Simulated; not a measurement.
# Os2Er4, PBE: a self-consistent calculation at fixed positions

Program: an electronic-structure code (development build), plane waves with its own PAW datasets. The cell is a known structure type with other elements put in, at an estimated volume. It was generated, and needn't be a real material.

## Input

Lengths are in Å, energies in eV and positions fractional. Keys for the starting density, mixing and convergence are left out.

```yaml
crystal:
  lattice:
    - [5.77257007, 0.0, 0.0]
    - [0.0, 5.77257007, 0.0]
    - [0.0, 0.0, 4.08401337]
  atoms:
    - { symbol: Os, position: [0.0, 0.0, 0.0] }
    - { symbol: Os, position: [0.5, 0.5, 0.5] }
    - { symbol: Er, position: [0.3081, 0.3081, 0.0] }
    - { symbol: Er, position: [0.1919, 0.8081, 0.5] }
    - { symbol: Er, position: [0.6919, 0.6919, 0.0] }
    - { symbol: Er, position: [0.8081, 0.1919, 0.5] }
kpoints:
  mp_grid: { grid: [3, 3, 5], shift: [0.0, 0.0, 0.5] }
magnetization:
  spin_polarized: true
scf:
  occupations: { method: methfessel_paxton, width: 0.0487 }
hamiltonian:
  pseudopotentials: { kind: paw }
  xc: pbe
basis:
  ecutwfc: 420
```

## Result

- Free energy: -71114.8335 eV per cell, -11852.4723 eV per atom (its zero depends on the PAW datasets)
- Energy extrapolated to zero smearing: -71114.8334 eV per cell
- Valence electrons: 120
- k-points at the start of the run: 23 (the crystal's symmetry wasn't imposed)
- Spin: collinear
- Total spin moment of the cell: about 11.7 μB

Electrons near each atom are the smooth valence density's integral over a sphere (radii in Å: Os 1.40, Er 1.40). The spheres may overlap, only waves up to 11 Å⁻¹ are summed, and the values aren't ionic charges. The spin moments are the program's own, from other spheres that don't overlap.

| Atom | Electrons | Spin moment, μB |
|---|---|---|
| Os 1 | 15.47 | 0.21 |
| Os 2 | 15.47 | 0.21 |
| Er 3 | 20.36 | 2.74 |
| Er 4 | 20.36 | 2.74 |
| Er 5 | 20.36 | 2.74 |
| Er 6 | 20.36 | 2.74 |

Long-wave Fourier components of the smooth valence density, as its integral over the cell times exp(-iG·r), in electrons:

| h k l | d, Å | Re | Im |
|---|---|---|---|
| 1 1 0 | 4.082 | 32.4 | 0.00 |
| 1 -1 0 | 4.082 | 32.4 | 0.00 |
| 0 1 1 | 3.334 | -1.66 | 0.00 |
| 0 1 -1 | 3.334 | -1.66 | 0.00 |
| 1 0 1 | 3.334 | -1.66 | 0.00 |
| 1 0 -1 | 3.334 | -1.66 | 0.00 |
| 1 1 1 | 2.887 | -49.1 | 0.00 |
| 1 1 -1 | 2.887 | -49.1 | 0.00 |
| 1 -1 1 | 2.887 | 49.1 | 0.00 |
| 1 -1 -1 | 2.887 | 49.1 | 0.00 |
| 0 2 0 | 2.886 | -24.4 | 0.00 |
| 2 0 0 | 2.886 | -24.4 | 0.00 |
| 1 2 0 | 2.582 | 32.3 | 0.00 |
| 1 -2 0 | 2.582 | -32.3 | 0.00 |

This state isn't known to be the ground state. An open f shell has many self-consistent states, and a run often ends in a higher one.
